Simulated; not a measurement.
# CsF6Bi, PBE: a self-consistent calculation at fixed positions

Program: an electronic-structure code (development build), plane waves with its own PAW datasets. The cell is strained, with displaced atoms. It was generated, and needn't be a real material.

## Input

Lengths are in Å, energies in eV and positions fractional. Keys for the starting density, mixing and convergence are left out.

```yaml
crystal:
  lattice:
    - [3.978473, 2.298909, 2.770861]
    - [-3.977741, 2.298226, 2.770376]
    - [-0.000226, -4.597671, 2.771055]
  atoms:
    - { symbol: Cs, position: [0.515956, 0.491547, 0.505898] }
    - { symbol: F, position: [0.712998, 0.795737, 0.094999] }
    - { symbol: F, position: [0.111908, 0.714276, 0.766338] }
    - { symbol: F, position: [0.801759, 0.096454, 0.710005] }
    - { symbol: F, position: [0.286458, 0.208244, 0.892377] }
    - { symbol: F, position: [0.91097, 0.290953, 0.19802] }
    - { symbol: F, position: [0.234372, 0.912193, 0.289196] }
    - { symbol: Bi, position: [0.014482, 0.002733, 0.982814] }
kpoints:
  mp_grid: { grid: [4, 4, 4], shift: [0.5, 0.5, 0.5] }
magnetization:
  spin_polarized: false
scf:
  occupations: { method: fermi_dirac }
  lower_state_search: "off"
hamiltonian:
  pseudopotentials: { kind: paw }
  xc: pbe
basis:
  ecutwfc: 420
```

## Result

- Free energy: -22918.0872 eV per cell, -2864.7609 eV per atom (its zero depends on the PAW datasets)
- Energy extrapolated to zero smearing: -22918.0872 eV per cell
- Valence electrons: 66
- k-points at the start of the run: 32
- Spin: not polarised

Electrons near each atom are the smooth valence density's integral over a sphere (radii in Å: Cs 1.40, F 0.96, Bi 1.40). The spheres may overlap, only waves up to 11 Å⁻¹ are summed, and the values aren't ionic charges.

| Atom | Electrons |
|---|---|
| Cs 1 | 6.69 |
| F 2 | 6.67 |
| F 3 | 6.70 |
| F 4 | 6.75 |
| F 5 | 6.77 |
| F 6 | 6.70 |
| F 7 | 6.67 |
| Bi 8 | 13.59 |

Long-wave Fourier components of the smooth valence density, as the integral over the cell of the density times exp(-iG·r), in electrons:

| h k l | d, Å | Re | Im |
|---|---|---|---|
| 0 0 1 | 5.308 | 15.4 | 2.11 |
| 1 0 0 | 5.306 | 15.6 | -1.49 |
| 0 1 0 | 5.305 | 16.8 | -0.78 |
| 1 0 -1 | 3.981 | 10.8 | -2.18 |
| 0 1 -1 | 3.980 | 11.8 | -1.67 |
| 1 -1 0 | 3.978 | 11.2 | -0.37 |
| 1 1 0 | 3.559 | 13.9 | -2.61 |
| 1 0 1 | 3.559 | 14.7 | 1.46 |
| 0 1 1 | 3.559 | 14.3 | -0.10 |
| 1 1 -1 | 3.185 | 11.8 | -4.27 |
| 1 -1 -1 | 3.183 | 11.7 | -0.70 |
| 1 -1 1 | 3.183 | 12.0 | 2.60 |
| 1 1 1 | 2.771 | -20.9 | 1.00 |
| 0 0 2 | 2.654 | -6.10 | -0.56 |

This state isn't known to be the ground state.
